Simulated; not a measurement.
# Se4Tm2, a composed functional: a self-consistent calculation at fixed positions

Program: an electronic-structure code (development build), plane waves with its own PAW datasets. The cell is a known structure type with other elements put in, at an estimated volume. It was generated, and needn't be a real material.

## Input

Lengths are in Å, energies in eV and positions fractional. Keys for the starting density, mixing and convergence are left out.

```yaml
crystal:
  lattice:
    - [4.11272444, 0.0, 0.0]
    - [0.0, 4.11272444, 0.0]
    - [0.0, 0.0, 8.21215443]
  atoms:
    - { symbol: Se, position: [0.0, 0.0, 0.0] }
    - { symbol: Se, position: [0.5, 0.5, 0.0] }
    - { symbol: Tm, position: [0.0, 0.5, 0.273] }
    - { symbol: Tm, position: [0.5, 0.0, 0.727] }
    - { symbol: Se, position: [0.0, 0.5, 0.636] }
    - { symbol: Se, position: [0.5, 0.0, 0.364] }
kpoints:
  mp_grid: { grid: [5, 5, 3], shift: [0.5, 0.5, 0.5] }
magnetization:
  spin_polarized: false
scf:
  occupations: { method: fermi_dirac }
  lower_state_search: "off"
hamiltonian:
  pseudopotentials: { kind: paw }
  xc:
    exchange: { pbe: { weight: 1.0, kappa: 1.138, mu: 0.2299 } }
    correlation: { pbe: { weight: 1.0, beta: 0.0844 } }
basis:
  ecutwfc: 420
```

## Result

- Free energy: -47750.5687 eV per cell, -7958.4281 eV per atom (its zero depends on the PAW datasets)
- Energy extrapolated to zero smearing: -47750.1683 eV per cell
- Valence electrons: 110
- k-points at the start of the run: 12
- Spin: not polarised

Electrons near each atom are the smooth valence density's integral over a sphere (radii in Å: Se 1.40, Tm 1.40). The spheres may overlap, only waves up to 11 Å⁻¹ are summed, and the values aren't ionic charges.

| Atom | Electrons |
|---|---|
| Se 1 | 14.88 |
| Se 2 | 14.88 |
| Tm 3 | 20.77 |
| Tm 4 | 20.77 |
| Se 5 | 15.05 |
| Se 6 | 15.05 |

Long-wave Fourier components of the smooth valence density, as its integral over the cell times exp(-iG·r), in electrons:

| h k l | d, Å | Re | Im |
|---|---|---|---|
| 0 0 1 | 8.212 | 4.03 | 0.00 |
| 0 0 2 | 4.106 | -13.0 | 0.00 |
| 0 1 1 | 3.677 | 0.00 | 16.0 |
| 0 1 -1 | 3.677 | 0.00 | -16.0 |
| 1 0 1 | 3.677 | 0.00 | -16.0 |
| 1 0 -1 | 3.677 | 0.00 | 16.0 |
| 1 1 0 | 2.908 | -30.9 | 0.00 |
| 1 -1 0 | 2.908 | -30.9 | 0.00 |
| 0 1 2 | 2.906 | 0.00 | 12.4 |
| 0 1 -2 | 2.906 | 0.00 | -12.4 |
| 1 0 2 | 2.906 | 0.00 | -12.4 |
| 1 0 -2 | 2.906 | 0.00 | 12.4 |
| 1 1 1 | 2.741 | 38.1 | 0.00 |
| 1 1 -1 | 2.741 | 38.1 | 0.00 |

This state isn't known to be the ground state.
